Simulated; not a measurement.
# Lu2Si2Br, a composed functional: a self-consistent calculation at fixed positions

Program: an electronic-structure code (development build), plane waves with its own PAW datasets. The cell is a known structure type with other elements put in, then strained and with its atoms displaced. It was generated, and needn't be a real material.

## Input

Lengths are in Å, energies in eV and positions fractional. Keys for the starting density, mixing and convergence are left out.

```yaml
crystal:
  lattice:
    - [-0.010299, 0.054275, 4.222096]
    - [4.402055, -2.910842, 2.061813]
    - [4.409682, 2.90687, -2.083476]
  atoms:
    - { symbol: Lu, position: [0.482601, 0.706889, 0.738477] }
    - { symbol: Lu, position: [0.437683, 0.341552, 0.293603] }
    - { symbol: Si, position: [0.737, 0.66071, 0.291324] }
    - { symbol: Si, position: [0.209759, 0.344368, 0.704498] }
    - { symbol: Br, position: [0.967135, 0.990328, 0.969926] }
kpoints:
  mp_grid: { grid: [3, 2, 2], shift: [0, 0, 0] }
magnetization:
  spin_polarized: false
scf:
  occupations: { method: fermi_dirac }
hamiltonian:
  pseudopotentials: { kind: paw }
  xc: { exchange: pbe, correlation: pbe, exx: { coeff: 0.147 } }
basis:
  ecutwfc: 420
```

## Result

The hybrid ran on the mesh above. Its free energy and density were then corrected to a 5×4×4 mesh, by adding the change that a PBE run showed between the two meshes.

- Free energy: -33518.7724 eV per cell, -6703.7545 eV per atom (its zero depends on the PAW datasets)
- Valence electrons: 65
- k-points at the start of the run: 8
- Spin: not polarised

Electrons near each atom are the smooth valence density's integral over a sphere (radii in Å: Lu 1.40, Si 1.40, Br 1.40). The spheres may overlap, only waves up to 11 Å⁻¹ are summed, and the values aren't ionic charges.

| Atom | Electrons |
|---|---|
| Lu 1 | 22.84 |
| Lu 2 | 22.90 |
| Si 3 | 3.58 |
| Si 4 | 3.51 |
| Br 5 | 6.14 |

Long-wave Fourier components of the smooth valence density, as its integral over the cell times exp(-iG·r), in electrons:

| h k l | d, Å | Re | Im |
|---|---|---|---|
| 0 1 0 | 4.887 | -15.1 | 2.98 |
| 0 0 1 | 4.884 | -3.85 | 1.60 |
| 0 1 1 | 4.406 | -23.9 | 9.62 |
| 1 0 -1 | 3.814 | 11.5 | 3.66 |
| 1 1 0 | 3.800 | 11.3 | 1.58 |
| 1 0 0 | 3.470 | -31.9 | -8.33 |
| 1 1 -1 | 3.386 | -30.1 | -6.65 |
| 0 1 -1 | 2.935 | 34.1 | -1.98 |
| 1 -1 -1 | 2.732 | 24.0 | 11.6 |
| 1 1 1 | 2.720 | 30.7 | 0.89 |
| 1 0 -2 | 2.689 | 28.4 | 12.1 |
| 1 2 0 | 2.680 | 27.6 | -0.43 |
| 0 2 1 | 2.628 | 25.7 | -9.96 |
| 0 1 2 | 2.626 | 22.5 | -6.68 |

This state isn't known to be the ground state.
